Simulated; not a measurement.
# Br3, a composed functional: a self-consistent calculation at fixed positions

Program: an electronic-structure code (development build), plane waves with its own PAW datasets. The cell is a known structure type with other elements put in, at an estimated volume. It was generated, and needn't be a real material.

## Input

Lengths are in Å, energies in eV and positions fractional. Keys for the starting density, mixing and convergence are left out.

```yaml
crystal:
  lattice:
    - [4.346078, 0.0, 0.0]
    - [-2.173039, 3.763815, 0.0]
    - [0.0, 0.0, 5.781185]
  atoms:
    - { symbol: Br, position: [0.2633, 0.0, 0.3333] }
    - { symbol: Br, position: [0.0, 0.2633, 0.66663] }
    - { symbol: Br, position: [0.7367, 0.7367, 0.99997] }
kpoints:
  mp_grid: { grid: [5, 5, 3], shift: [0.0, 0.0, 0.0] }
magnetization:
  spin_polarized: false
scf:
  occupations: { method: gaussian, width: 0.0174 }
  lower_state_search: "off"
hamiltonian:
  pseudopotentials: { kind: paw }
  xc: { exchange: rpbe, correlation: lyp }
basis:
  ecutwfc: 420
```

## Result

- Free energy: -8366.3500 eV per cell, -2788.7833 eV per atom (its zero depends on the PAW datasets)
- Energy extrapolated to zero smearing: -8366.3487 eV per cell
- Valence electrons: 21
- k-points at the start of the run: 12
- Spin: not polarised

Electrons near each atom are the smooth valence density's integral over a sphere (radii in Å: Br 1.40). The spheres may overlap, only waves up to 11 Å⁻¹ are summed, and the values aren't ionic charges.

| Atom | Electrons |
|---|---|
| Br 1 | 5.84 |
| Br 2 | 5.84 |
| Br 3 | 5.84 |

Long-wave Fourier components of the smooth valence density, as its integral over the cell times exp(-iG·r), in electrons:

| h k l | d, Å | Re | Im |
|---|---|---|---|
| 0 1 0 | 3.764 | 3.22 | 0.00 |
| 1 0 0 | 3.764 | 3.22 | 0.00 |
| 1 -1 0 | 3.764 | 3.22 | 0.00 |
| 0 1 1 | 3.154 | 0.94 | 1.63 |
| 0 1 -1 | 3.154 | -4.27 | 7.40 |
| 1 0 1 | 3.154 | -4.27 | 7.40 |
| 1 0 -1 | 3.154 | 0.94 | 1.63 |
| 1 -1 1 | 3.154 | -1.89 | 0.00 |
| 1 -1 -1 | 3.154 | 8.54 | 0.00 |
| 0 1 2 | 2.292 | -2.02 | 3.49 |
| 0 1 -2 | 2.292 | 0.54 | 0.93 |
| 1 0 2 | 2.292 | 0.53 | 0.93 |
| 1 0 -2 | 2.292 | -2.01 | 3.49 |
| 1 -1 2 | 2.292 | 4.03 | 0.00 |

This state isn't known to be the ground state.
